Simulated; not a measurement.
# I6Bi2Te, r2SCAN: a self-consistent calculation at fixed positions

Program: an electronic-structure code (development build), plane waves with its own PAW datasets. The cell is a known structure type with other elements put in, at an estimated volume. It was generated, and needn't be a real material.

## Input

Lengths are in Å, energies in eV and positions fractional. Keys for the starting density, mixing and convergence are left out.

```yaml
crystal:
  lattice:
    - [0.0, 5.716055, 5.716055]
    - [5.716055, 0.0, 5.716055]
    - [5.716055, 5.716055, 0.0]
  atoms:
    - { symbol: I, position: [0.75, 0.25, 0.25] }
    - { symbol: I, position: [0.25, 0.75, 0.25] }
    - { symbol: I, position: [0.25, 0.75, 0.75] }
    - { symbol: I, position: [0.75, 0.25, 0.75] }
    - { symbol: I, position: [0.25, 0.25, 0.75] }
    - { symbol: I, position: [0.75, 0.75, 0.25] }
    - { symbol: Bi, position: [0.25, 0.25, 0.25] }
    - { symbol: Bi, position: [0.75, 0.75, 0.75] }
    - { symbol: Te, position: [0.0, 0.0, 0.0] }
kpoints:
  mp_grid: { grid: [3, 3, 3], shift: [0.0, 0.0, 0.0] }
magnetization:
  spin_polarized: false
scf:
  occupations: { method: fermi_dirac }
  lower_state_search: "off"
hamiltonian:
  pseudopotentials: { kind: paw }
  xc: r2scan
basis:
  ecutwfc: 500
```

## Result

- Free energy: -76982.2368 eV per cell, -8553.5819 eV per atom (its zero depends on the PAW datasets)
- Energy extrapolated to zero smearing: -76982.0720 eV per cell
- Valence electrons: 148
- k-points at the start of the run: 4
- Spin: not polarised

Electrons near each atom are the smooth valence density's integral over a sphere (radii in Å: I 1.40, Bi 1.40, Te 1.40). The spheres may overlap, only waves up to 11 Å⁻¹ are summed, and the values aren't ionic charges.

| Atom | Electrons |
|---|---|
| I 1 | 15.04 |
| I 2 | 15.04 |
| I 3 | 15.04 |
| I 4 | 15.04 |
| I 5 | 15.04 |
| I 6 | 15.04 |
| Bi 7 | 12.51 |
| Bi 8 | 12.51 |
| Te 9 | 13.96 |

Long-wave Fourier components of the smooth valence density, as its integral over the cell times exp(-iG·r), in electrons:

| h k l | d, Å | Re | Im |
|---|---|---|---|
| 0 0 1 | 6.600 | 13.9 | 0.00 |
| 0 1 0 | 6.600 | 13.9 | 0.00 |
| 1 0 0 | 6.600 | 13.9 | 0.00 |
| 1 1 1 | 6.600 | 13.9 | 0.00 |
| 0 1 1 | 5.716 | 17.8 | 0.00 |
| 1 0 1 | 5.716 | 17.8 | 0.00 |
| 1 1 0 | 5.716 | 17.8 | 0.00 |
| 0 1 -1 | 4.042 | 6.42 | 0.00 |
| 1 0 -1 | 4.042 | 6.42 | 0.00 |
| 1 1 2 | 4.042 | 6.42 | 0.00 |
| 1 2 1 | 4.042 | 6.42 | 0.00 |
| 1 -1 0 | 4.042 | 6.42 | 0.00 |
| 2 1 1 | 4.042 | 6.42 | 0.00 |
| 0 1 2 | 3.447 | 10.3 | 0.00 |

This state isn't known to be the ground state.
